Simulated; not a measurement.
# Rb2Lu2Cd2Te6, PBE: a self-consistent calculation at fixed positions

Program: an electronic-structure code (development build), plane waves with its own PAW datasets. The cell is a known structure type with other elements put in, then strained and with its atoms displaced. It was generated, and needn't be a real material.

## Input

Lengths are in Å, energies in eV and positions fractional. Keys for the starting density, mixing and convergence are left out.

```yaml
crystal:
  lattice:
    - [4.3272, 0.111298, -0.030224]
    - [1.952713, -8.113456, -0.237889]
    - [0.079383, -0.308799, -11.236602]
  atoms:
    - { symbol: Rb, position: [0.753301, 0.503989, 0.248878] }
    - { symbol: Rb, position: [0.255287, 0.496577, 0.749742] }
    - { symbol: Lu, position: [0.993692, 0.998775, 0.503463] }
    - { symbol: Lu, position: [0.993214, 0.002761, 0.002545] }
    - { symbol: Cd, position: [0.458915, 0.083758, 0.247632] }
    - { symbol: Cd, position: [0.554038, 0.908026, 0.746621] }
    - { symbol: Te, position: [0.382446, 0.235195, 0.455059] }
    - { symbol: Te, position: [0.619415, 0.754656, 0.95944] }
    - { symbol: Te, position: [0.626966, 0.761119, 0.546098] }
    - { symbol: Te, position: [0.373541, 0.250412, 0.039535] }
    - { symbol: Te, position: [0.070627, 0.873524, 0.253878] }
    - { symbol: Te, position: [0.948166, 0.12273, 0.750346] }
kpoints:
  mp_grid: { grid: [4, 3, 2], shift: [0.5, 0.0, 0.5] }
magnetization:
  spin_polarized: false
scf:
  occupations: { method: fermi_dirac }
  lower_state_search: "off"
hamiltonian:
  pseudopotentials: { kind: paw }
  xc: pbe
basis:
  ecutwfc: 420
```

## Result

- Free energy: -94399.3890 eV per cell, -7866.6157 eV per atom (its zero depends on the PAW datasets)
- Energy extrapolated to zero smearing: -94399.3890 eV per cell
- Valence electrons: 204
- k-points at the start of the run: 12
- Spin: not polarised

Electrons near each atom are the smooth valence density's integral over a sphere (radii in Å: Rb 1.40, Lu 1.40, Cd 1.40, Te 1.40). The spheres may overlap, only waves up to 11 Å⁻¹ are summed, and the values aren't ionic charges.

| Atom | Electrons |
|---|---|
| Rb 1 | 7.45 |
| Rb 2 | 7.45 |
| Lu 3 | 22.91 |
| Lu 4 | 22.84 |
| Cd 5 | 18.92 |
| Cd 6 | 18.94 |
| Te 7 | 14.27 |
| Te 8 | 14.25 |
| Te 9 | 14.30 |
| Te 10 | 14.25 |
| Te 11 | 14.28 |
| Te 12 | 14.28 |

Long-wave Fourier components of the smooth valence density, as its integral over the cell times exp(-iG·r), in electrons:

| h k l | d, Å | Re | Im |
|---|---|---|---|
| 0 0 1 | 11.223 | -0.12 | 0.35 |
| 0 1 0 | 8.152 | 86.7 | 0.89 |
| 0 1 1 | 6.776 | -16.1 | -1.28 |
| 0 1 -1 | 6.429 | 11.6 | -1.09 |
| 0 0 2 | 5.612 | 14.6 | -2.33 |
| 0 1 2 | 4.746 | 11.0 | -2.98 |
| 0 1 -2 | 4.507 | 8.44 | 0.36 |
| 1 0 0 | 4.233 | -2.87 | 1.73 |
| 1 1 0 | 4.125 | -3.95 | 1.11 |
| 0 2 0 | 4.076 | 18.4 | 0.52 |
| 1 0 1 | 3.963 | -15.7 | -0.12 |
| 1 0 -1 | 3.959 | 15.2 | -1.40 |
| 1 1 1 | 3.909 | 14.8 | -1.12 |
| 0 2 1 | 3.901 | -6.93 | -1.53 |

This state isn't known to be the ground state.
